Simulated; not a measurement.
# MnO2H2, a composed functional: a self-consistent calculation at fixed positions

Program: an electronic-structure code (development build), plane waves with its own PAW datasets. The cell is strained, with displaced atoms. It was generated, and needn't be a real material.

## Input

Lengths are in Å, energies in eV and positions fractional. Keys for the starting density, mixing and convergence are left out.

```yaml
crystal:
  lattice:
    - [1.657672, 2.903311, -0.016879]
    - [-1.612994, 2.877517, -0.004872]
    - [-0.016551, -0.017311, 4.574039]
  atoms:
    - { symbol: Mn, position: [0.991713, 0.018359, 0.994862], spin: 4.5 }
    - { symbol: O, position: [0.356778, 0.32563, 0.236267] }
    - { symbol: O, position: [0.652898, 0.627601, 0.762914] }
    - { symbol: H, position: [0.356459, 0.327922, 0.451034] }
    - { symbol: H, position: [0.69255, 0.636152, 0.49602] }
kpoints:
  mp_grid: { grid: [4, 4, 2], shift: [0, 0, 0] }
magnetization:
  spin_polarized: true
scf:
  occupations: { method: methfessel_paxton, width: 0.0242 }
hamiltonian:
  pseudopotentials: { kind: paw }
  xc: { exchange: pbe, correlation: pbe, exx: { coeff: 0.147 } }
basis:
  ecutwfc: 420
```

## Result

The hybrid ran on the mesh above. Its free energy and density were then corrected to a 6×6×4 mesh, by adding the change that a PBE run showed between the two meshes.

- Free energy: -5065.2190 eV per cell, -1013.0438 eV per atom (its zero depends on the PAW datasets)
- Valence electrons: 29
- k-points at the start of the run: 20
- Spin: collinear
- Total spin moment of the cell: about 5.0 μB

Electrons near each atom are the smooth valence density's integral over a sphere (radii in Å: Mn 1.40, O 0.95, H 0.66). The spheres may overlap, only waves up to 11 Å⁻¹ are summed, and the values aren't ionic charges. The spin moments are the program's own, from other spheres that don't overlap.

| Atom | Electrons | Spin moment, μB |
|---|---|---|
| Mn 1 | 14.17 | 4.08 |
| O 2 | 5.86 | 0.04 |
| O 3 | 5.70 | 0.06 |
| H 4 | 1.02 | 0.00 |
| H 5 | 0.60 | 0.01 |

Long-wave Fourier components of the smooth valence density, as its integral over the cell times exp(-iG·r), in electrons:

| h k l | d, Å | Re | Im |
|---|---|---|---|
| 0 0 1 | 4.574 | 11.9 | 0.18 |
| 1 1 0 | 2.890 | 7.03 | -0.90 |
| 1 0 0 | 2.865 | 4.36 | 0.72 |
| 0 1 0 | 2.828 | 4.41 | -1.98 |
| 1 1 -1 | 2.451 | 1.79 | -1.79 |
| 1 0 -1 | 2.439 | 15.3 | -0.17 |
| 1 1 1 | 2.435 | 16.5 | 0.61 |
| 1 0 1 | 2.417 | 2.81 | 0.99 |
| 0 1 1 | 2.408 | 2.85 | -1.59 |
| 0 1 -1 | 2.402 | 15.1 | -0.52 |
| 0 0 2 | 2.287 | 2.09 | 0.75 |
| 1 1 -2 | 1.800 | 7.46 | -0.77 |
| 1 0 -2 | 1.796 | 10.2 | 0.00 |
| 1 1 2 | 1.787 | 8.72 | 0.15 |

This state isn't known to be the ground state.
